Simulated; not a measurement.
# Pd2GeF6, r2SCAN: a self-consistent calculation at fixed positions

Program: an electronic-structure code (development build), plane waves with its own PAW datasets. The cell is a known structure type with other elements put in, then strained and with its atoms displaced. It was generated, and needn't be a real material.

## Input

Lengths are in Å, energies in eV and positions fractional. Keys for the starting density, mixing and convergence are left out.

```yaml
crystal:
  lattice:
    - [2.539747, 4.471188, 0.023159]
    - [-2.538791, 4.470636, 0.029092]
    - [-0.004908, 0.02496, 4.167031]
  atoms:
    - { symbol: Pd, position: [0.344796, 0.340235, 0.701953] }
    - { symbol: Pd, position: [0.651018, 0.655514, 0.312359] }
    - { symbol: Ge, position: [0.007037, 0.012397, 0.011777] }
    - { symbol: F, position: [0.171914, 0.674397, 0.232413] }
    - { symbol: F, position: [0.174934, 0.137201, 0.209112] }
    - { symbol: F, position: [0.732378, 0.127332, 0.235455] }
    - { symbol: F, position: [0.853817, 0.302383, 0.768028] }
    - { symbol: F, position: [0.305795, 0.858511, 0.780236] }
    - { symbol: F, position: [0.845626, 0.869966, 0.776441] }
kpoints:
  mp_grid: { grid: [4, 4, 4], shift: [0.0, 0.0, 0.5] }
magnetization:
  spin_polarized: false
scf:
  occupations: { method: fermi_dirac }
  lower_state_search: "off"
hamiltonian:
  pseudopotentials: { kind: paw }
  xc: r2scan
basis:
  ecutwfc: 500
```

## Result

- Free energy: -23125.4731 eV per cell, -2569.4970 eV per atom (its zero depends on the PAW datasets)
- Energy extrapolated to zero smearing: -23125.2368 eV per cell
- Valence electrons: 92
- k-points at the start of the run: 32
- Spin: not polarised

Electrons near each atom are the smooth valence density's integral over a sphere (radii in Å: Pd 1.40, Ge 1.40, F 0.96). The spheres may overlap, only waves up to 11 Å⁻¹ are summed, and the values aren't ionic charges.

| Atom | Electrons |
|---|---|
| Pd 1 | 16.80 |
| Pd 2 | 16.82 |
| Ge 3 | 19.73 |
| F 4 | 6.84 |
| F 5 | 7.00 |
| F 6 | 7.03 |
| F 7 | 6.93 |
| F 8 | 6.93 |
| F 9 | 6.88 |

Long-wave Fourier components of the smooth valence density, as its integral over the cell times exp(-iG·r), in electrons:

| h k l | d, Å | Re | Im |
|---|---|---|---|
| 1 1 0 | 4.471 | 10.9 | -1.91 |
| 1 0 0 | 4.416 | 4.98 | -1.32 |
| 0 1 0 | 4.415 | 7.12 | -1.23 |
| 0 0 1 | 4.167 | 7.06 | -0.32 |
| 1 1 1 | 3.066 | 0.25 | -2.41 |
| 0 1 1 | 3.042 | 28.3 | -1.58 |
| 1 0 1 | 3.037 | 25.7 | -2.70 |
| 1 1 -1 | 3.030 | 26.0 | 0.22 |
| 1 0 -1 | 3.025 | 5.23 | -1.65 |
| 0 1 -1 | 3.019 | 3.59 | -1.44 |
| 2 1 0 | 2.571 | 19.7 | 1.75 |
| 1 2 0 | 2.570 | 19.7 | -0.89 |
| 1 -1 0 | 2.539 | 20.3 | 2.82 |
| 2 2 0 | 2.235 | -18.5 | -0.80 |

This state isn't known to be the ground state.
